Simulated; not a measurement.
# Ca4As2, r2SCAN0: a self-consistent calculation at fixed positions

Program: an electronic-structure code (development build), plane waves with its own PAW datasets. The cell matches entry 9008351 of the Crystallography Open Database, at 0.983 times its volume per atom.

## Input

Lengths are in Å, energies in eV and positions fractional. Keys for the starting density, mixing and convergence are left out.

```yaml
crystal:
  lattice:
    - [0.0, 4.6028, 0.0]
    - [4.6028, 0.0, 0.0]
    - [2.3014, 2.3014, -7.734295]
  atoms:
    - { symbol: Ca, position: [0.5, 0.0, 0.0] }
    - { symbol: Ca, position: [0.0, 0.5, 0.0] }
    - { symbol: Ca, position: [0.328, 0.328, 0.344] }
    - { symbol: Ca, position: [0.672, 0.672, 0.656] }
    - { symbol: As, position: [0.135, 0.135, 0.73] }
    - { symbol: As, position: [0.865, 0.865, 0.27] }
kpoints:
  mp_grid: { grid: [2, 2, 1], shift: [0, 0, 0] }
magnetization:
  spin_polarized: false
scf:
  occupations: { method: fermi_dirac }
hamiltonian:
  pseudopotentials: { kind: paw }
  xc: r2scan0
basis:
  ecutwfc: 500
```

## Result

The hybrid ran on the mesh above. Its free energy and density were then corrected to a 4×4×3 mesh, by adding the change that an r2SCAN run showed between the two meshes.

- Free energy: -17020.2582 eV per cell, -2836.7097 eV per atom (its zero depends on the PAW datasets)
- Valence electrons: 70
- k-points at the start of the run: 3
- Spin: not polarised

Electrons near each atom are the smooth valence density's integral over a sphere (radii in Å: Ca 1.40, As 1.40). The spheres may overlap, only waves up to 11 Å⁻¹ are summed, and the values aren't ionic charges.

| Atom | Electrons |
|---|---|
| Ca 1 | 8.47 |
| Ca 2 | 8.47 |
| Ca 3 | 8.33 |
| Ca 4 | 8.33 |
| As 5 | 14.13 |
| As 6 | 14.13 |

Long-wave Fourier components of the smooth valence density, as its integral over the cell times exp(-iG·r), in electrons:

| h k l | d, Å | Re | Im |
|---|---|---|---|
| 0 0 1 | 7.734 | 4.46 | 0.00 |
| 0 1 0 | 4.412 | 9.50 | 0.00 |
| 0 1 1 | 4.412 | 9.50 | 0.00 |
| 1 0 0 | 4.412 | 9.50 | 0.00 |
| 1 0 1 | 4.412 | 9.50 | 0.00 |
| 0 0 2 | 3.867 | -14.3 | 0.00 |
| 0 1 2 | 3.434 | -6.23 | 0.00 |
| 0 1 -1 | 3.434 | -6.23 | 0.00 |
| 1 0 2 | 3.434 | -6.23 | 0.00 |
| 1 0 -1 | 3.434 | -6.23 | 0.00 |
| 1 1 1 | 3.255 | 21.6 | 0.00 |
| 1 -1 0 | 3.255 | 21.6 | 0.00 |
| 1 1 0 | 3.000 | -19.7 | 0.00 |
| 1 1 2 | 3.000 | -19.7 | 0.00 |

This state isn't known to be the ground state.
